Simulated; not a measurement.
# Na2O2C2N2, PBE: a self-consistent calculation at fixed positions

Program: an electronic-structure code (development build), plane waves with its own PAW datasets. The cell is disordered. It was generated, and needn't be a real material.

## Input

Lengths are in Å, energies in eV and positions fractional. Keys for the starting density, mixing and convergence are left out.

```yaml
crystal:
  lattice:
    - [5.501415, 1.055725, -0.138589]
    - [-0.269303, 4.498712, -0.080793]
    - [-1.061575, -0.331959, 4.569988]
  atoms:
    - { symbol: Na, position: [0.666591, 0.072527, 0.763144] }
    - { symbol: Na, position: [0.083613, 0.35521, 0.511187] }
    - { symbol: O, position: [0.883037, 0.551239, 0.966077] }
    - { symbol: O, position: [0.164522, 0.079125, 0.001014] }
    - { symbol: C, position: [0.847507, 0.875932, 0.304038] }
    - { symbol: C, position: [0.415375, 0.748663, 0.310019] }
    - { symbol: "N", position: [0.589944, 0.334628, 0.258472] }
    - { symbol: "N", position: [0.453133, 0.613073, 0.868244] }
kpoints:
  mp_grid: { grid: [4, 4, 4], shift: [0.0, 0.5, 0.5] }
magnetization:
  spin_polarized: false
scf:
  occupations: { method: fermi_dirac }
  lower_state_search: "off"
hamiltonian:
  pseudopotentials: { kind: paw }
  xc: pbe
basis:
  ecutwfc: 420
```

## Result

- Free energy: -5355.3075 eV per cell, -669.4134 eV per atom (its zero depends on the PAW datasets)
- Energy extrapolated to zero smearing: -5355.2154 eV per cell
- Valence electrons: 48
- k-points at the start of the run: 32
- Spin: not polarised

Electrons near each atom are the smooth valence density's integral over a sphere (radii in Å: Na 1.40, O 0.95, C 1.06, N 1.02). The spheres may overlap, only waves up to 11 Å⁻¹ are summed, and the values aren't ionic charges.

| Atom | Electrons |
|---|---|
| Na 1 | 8.29 |
| Na 2 | 8.23 |
| O 3 | 5.25 |
| O 4 | 5.23 |
| C 5 | 2.93 |
| C 6 | 2.94 |
| N 7 | 4.21 |
| N 8 | 4.15 |

Long-wave Fourier components of the smooth valence density, as its integral over the cell times exp(-iG·r), in electrons:

| h k l | d, Å | Re | Im |
|---|---|---|---|
| 1 0 0 | 5.377 | 1.01 | 3.91 |
| 0 0 1 | 4.539 | 4.00 | 2.52 |
| 0 1 0 | 4.465 | -1.26 | -6.00 |
| 1 0 -1 | 4.001 | 0.74 | 3.19 |
| 1 1 0 | 3.647 | -3.79 | -1.84 |
| 1 -1 0 | 3.256 | -2.07 | 6.08 |
| 0 1 -1 | 3.253 | 0.34 | 1.37 |
| 1 1 -1 | 3.180 | 7.41 | -0.96 |
| 0 1 1 | 3.118 | 4.30 | 7.64 |
| 1 0 1 | 3.104 | -5.34 | 0.72 |
| 1 -1 -1 | 2.813 | 9.06 | -5.27 |
| 2 0 0 | 2.688 | 2.41 | -8.30 |
| 2 0 -1 | 2.621 | -7.67 | 7.91 |
| 1 1 1 | 2.594 | 0.23 | -6.07 |

This state isn't known to be the ground state.
